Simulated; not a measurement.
# F6RbI2Mo, PBEsol: a self-consistent calculation at fixed positions

Program: an electronic-structure code (development build), plane waves with its own PAW datasets. The cell is a known structure type with other elements put in, at an estimated volume. It was generated, and needn't be a real material.

## Input

Lengths are in Å, energies in eV and positions fractional. Keys for the starting density, mixing and convergence are left out.

```yaml
crystal:
  lattice:
    - [0.0, 4.723238, 4.723238]
    - [4.723238, 0.0, 4.723238]
    - [4.723238, 4.723238, 0.0]
  atoms:
    - { symbol: F, position: [0.773, 0.227, 0.227] }
    - { symbol: F, position: [0.227, 0.773, 0.227] }
    - { symbol: F, position: [0.227, 0.773, 0.773] }
    - { symbol: F, position: [0.773, 0.227, 0.773] }
    - { symbol: F, position: [0.227, 0.227, 0.773] }
    - { symbol: F, position: [0.773, 0.773, 0.227] }
    - { symbol: Rb, position: [0.5, 0.5, 0.5] }
    - { symbol: I, position: [0.25, 0.25, 0.25] }
    - { symbol: I, position: [0.75, 0.75, 0.75] }
    - { symbol: Mo, position: [0.0, 0.0, 0.0] }
kpoints:
  mp_grid: { grid: [4, 4, 4], shift: [0.0, 0.0, 0.0] }
magnetization:
  spin_polarized: false
scf:
  occupations: { method: methfessel_paxton, width: 0.123 }
  lower_state_search: "off"
hamiltonian:
  pseudopotentials: { kind: paw }
  xc: pbesol
basis:
  ecutwfc: 420
```

## Result

- Free energy: -27779.4218 eV per cell, -2777.9422 eV per atom (its zero depends on the PAW datasets)
- Energy extrapolated to zero smearing: -27779.4218 eV per cell
- Valence electrons: 99
- k-points at the start of the run: 8
- Spin: not polarised

Electrons near each atom are the smooth valence density's integral over a sphere (radii in Å: F 0.96, Rb 1.40, I 1.40, Mo 1.40). The spheres may overlap, only waves up to 11 Å⁻¹ are summed, and the values aren't ionic charges.

| Atom | Electrons |
|---|---|
| F 1 | 6.57 |
| F 2 | 6.57 |
| F 3 | 6.57 |
| F 4 | 6.57 |
| F 5 | 6.57 |
| F 6 | 6.57 |
| Rb 7 | 7.52 |
| I 8 | 14.87 |
| I 9 | 14.87 |
| Mo 10 | 12.04 |

Long-wave Fourier components of the smooth valence density, as its integral over the cell times exp(-iG·r), in electrons:

| h k l | d, Å | Re | Im |
|---|---|---|---|
| 0 0 1 | 5.454 | 9.76 | 0.00 |
| 0 1 0 | 5.454 | 9.76 | 0.00 |
| 1 0 0 | 5.454 | 9.76 | 0.00 |
| 1 1 1 | 5.454 | 9.76 | 0.00 |
| 0 1 1 | 4.723 | 2.99 | 0.00 |
| 1 0 1 | 4.723 | 2.99 | 0.00 |
| 1 1 0 | 4.723 | 2.99 | 0.00 |
| 1 2 1 | 3.340 | 24.3 | 0.00 |
| 2 1 1 | 3.340 | 24.3 | 0.00 |
| 0 1 -1 | 3.340 | 24.3 | 0.00 |
| 1 0 -1 | 3.340 | 24.3 | 0.00 |
| 1 1 2 | 3.340 | 24.3 | 0.00 |
| 1 -1 0 | 3.340 | 24.3 | 0.00 |
| 1 1 -1 | 2.848 | 1.74 | 0.00 |

This state isn't known to be the ground state.
